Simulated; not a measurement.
# Co4Si4Ti4, r2SCAN: a self-consistent calculation at fixed positions

Program: an electronic-structure code (development build), plane waves with its own PAW datasets. The cell is a known structure type with other elements put in, at an estimated volume. It was generated, and needn't be a real material.

## Input

Lengths are in Å, energies in eV and positions fractional. Keys for the starting density, mixing and convergence are left out.

```yaml
crystal:
  lattice:
    - [6.102678, 0.0, 0.0]
    - [0.0, 6.965117, 0.0]
    - [0.0, 0.0, 3.64251]
  atoms:
    - { symbol: Co, position: [0.142, 0.5609, 0.25] }
    - { symbol: Co, position: [0.858, 0.4391, 0.75] }
    - { symbol: Co, position: [0.642, 0.9391, 0.25] }
    - { symbol: Co, position: [0.358, 0.0609, 0.75] }
    - { symbol: Si, position: [0.7651, 0.6229, 0.25] }
    - { symbol: Si, position: [0.2349, 0.3771, 0.75] }
    - { symbol: Si, position: [0.2651, 0.8771, 0.25] }
    - { symbol: Si, position: [0.7349, 0.1229, 0.75] }
    - { symbol: Ti, position: [0.0212, 0.1803, 0.25] }
    - { symbol: Ti, position: [0.9788, 0.8197, 0.75] }
    - { symbol: Ti, position: [0.5212, 0.3197, 0.25] }
    - { symbol: Ti, position: [0.4788, 0.6803, 0.75] }
kpoints:
  mp_grid: { grid: [3, 3, 5], shift: [0.0, 0.5, 0.0] }
magnetization:
  spin_polarized: false
scf:
  occupations: { method: methfessel_paxton, width: 0.2241 }
  lower_state_search: "off"
hamiltonian:
  pseudopotentials: { kind: paw }
  xc: r2scan
basis:
  ecutwfc: 500
```

## Result

- Free energy: -33108.8424 eV per cell, -2759.0702 eV per atom (its zero depends on the PAW datasets)
- Energy extrapolated to zero smearing: -33108.8353 eV per cell
- Valence electrons: 132
- k-points at the start of the run: 12
- Spin: not polarised

Electrons near each atom are the smooth valence density's integral over a sphere (radii in Å: Co 1.39, Si 1.40, Ti 1.40). The spheres may overlap, only waves up to 11 Å⁻¹ are summed, and the values aren't ionic charges.

| Atom | Electrons |
|---|---|
| Co 1 | 17.27 |
| Co 2 | 17.27 |
| Co 3 | 17.27 |
| Co 4 | 17.27 |
| Si 5 | 4.03 |
| Si 6 | 4.03 |
| Si 7 | 4.03 |
| Si 8 | 4.03 |
| Ti 9 | 10.99 |
| Ti 10 | 10.99 |
| Ti 11 | 10.99 |
| Ti 12 | 10.99 |

Long-wave Fourier components of the smooth valence density, as its integral over the cell times exp(-iG·r), in electrons:

| h k l | d, Å | Re | Im |
|---|---|---|---|
| 1 1 0 | 4.590 | -19.3 | 0.00 |
| 1 -1 0 | 4.590 | -19.3 | 0.00 |
| 0 2 0 | 3.483 | 18.5 | 0.00 |
| 0 1 1 | 3.228 | -4.52 | 0.00 |
| 0 1 -1 | 3.228 | 4.52 | 0.00 |
| 2 0 0 | 3.051 | 13.0 | 0.00 |
| 1 2 0 | 3.025 | -25.9 | 0.00 |
| 1 -2 0 | 3.025 | 25.9 | 0.00 |
| 1 1 1 | 2.853 | 31.3 | 0.00 |
| 1 1 -1 | 2.853 | -31.3 | 0.00 |
| 1 -1 1 | 2.853 | 31.3 | 0.00 |
| 1 -1 -1 | 2.853 | -31.3 | 0.00 |
| 2 1 0 | 2.795 | 10.8 | 0.00 |
| 2 -1 0 | 2.795 | -10.8 | 0.00 |

This state isn't known to be the ground state.
